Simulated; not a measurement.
# Cr2Sb4, revPBE: a self-consistent calculation at fixed positions

Program: an electronic-structure code (development build), plane waves with its own PAW datasets. The cell matches entry 9012573 of the Crystallography Open Database, at 1.001 times its volume per atom.

## Input

Lengths are in Å, energies in eV and positions fractional. Keys for the starting density, mixing and convergence are left out.

```yaml
crystal:
  lattice:
    - [6.029535, 0.0, 0.0]
    - [0.0, 6.87612, 0.0]
    - [0.0, 0.0, 3.272604]
  atoms:
    - { symbol: Cr, position: [0.0, 0.0, 0.0] }
    - { symbol: Cr, position: [0.5, 0.5, 0.5] }
    - { symbol: Sb, position: [0.1764, 0.3638, 0.0] }
    - { symbol: Sb, position: [0.8236, 0.6362, 0.0] }
    - { symbol: Sb, position: [0.6764, 0.1362, 0.5] }
    - { symbol: Sb, position: [0.3236, 0.8638, 0.5] }
kpoints:
  mp_grid: { grid: [3, 3, 6], shift: [0.5, 0.0, 0.5] }
magnetization:
  spin_polarized: false
scf:
  occupations: { method: fermi_dirac }
  lower_state_search: "off"
hamiltonian:
  pseudopotentials: { kind: paw }
  xc: revpbe
basis:
  ecutwfc: 420
```

## Result

- Free energy: -32722.9937 eV per cell, -5453.8323 eV per atom (its zero depends on the PAW datasets)
- Energy extrapolated to zero smearing: -32722.8360 eV per cell
- Valence electrons: 88
- k-points at the start of the run: 12
- Spin: not polarised

Electrons near each atom are the smooth valence density's integral over a sphere (radii in Å: Cr 1.40, Sb 1.40). The spheres may overlap, only waves up to 11 Å⁻¹ are summed, and the values aren't ionic charges.

| Atom | Electrons |
|---|---|
| Cr 1 | 13.31 |
| Cr 2 | 13.31 |
| Sb 3 | 13.16 |
| Sb 4 | 13.16 |
| Sb 5 | 13.16 |
| Sb 6 | 13.16 |

Long-wave Fourier components of the smooth valence density, as its integral over the cell times exp(-iG·r), in electrons:

| h k l | d, Å | Re | Im |
|---|---|---|---|
| 1 1 0 | 4.534 | 9.65 | 0.00 |
| 1 -1 0 | 4.534 | 9.65 | 0.00 |
| 0 2 0 | 3.438 | 14.8 | 0.00 |
| 2 0 0 | 3.015 | -2.74 | 0.00 |
| 1 2 0 | 2.987 | 31.3 | 0.00 |
| 1 -2 0 | 2.987 | -31.3 | 0.00 |
| 0 1 1 | 2.955 | -4.39 | 0.00 |
| 0 1 -1 | 2.955 | -4.39 | 0.00 |
| 1 0 1 | 2.876 | 33.5 | 0.00 |
| 1 0 -1 | 2.876 | 33.5 | 0.00 |
| 2 1 0 | 2.761 | -19.8 | 0.00 |
| 2 -1 0 | 2.761 | 19.8 | 0.00 |
| 1 1 1 | 2.654 | -21.4 | 0.00 |
| 1 1 -1 | 2.654 | -21.4 | 0.00 |

This state isn't known to be the ground state.
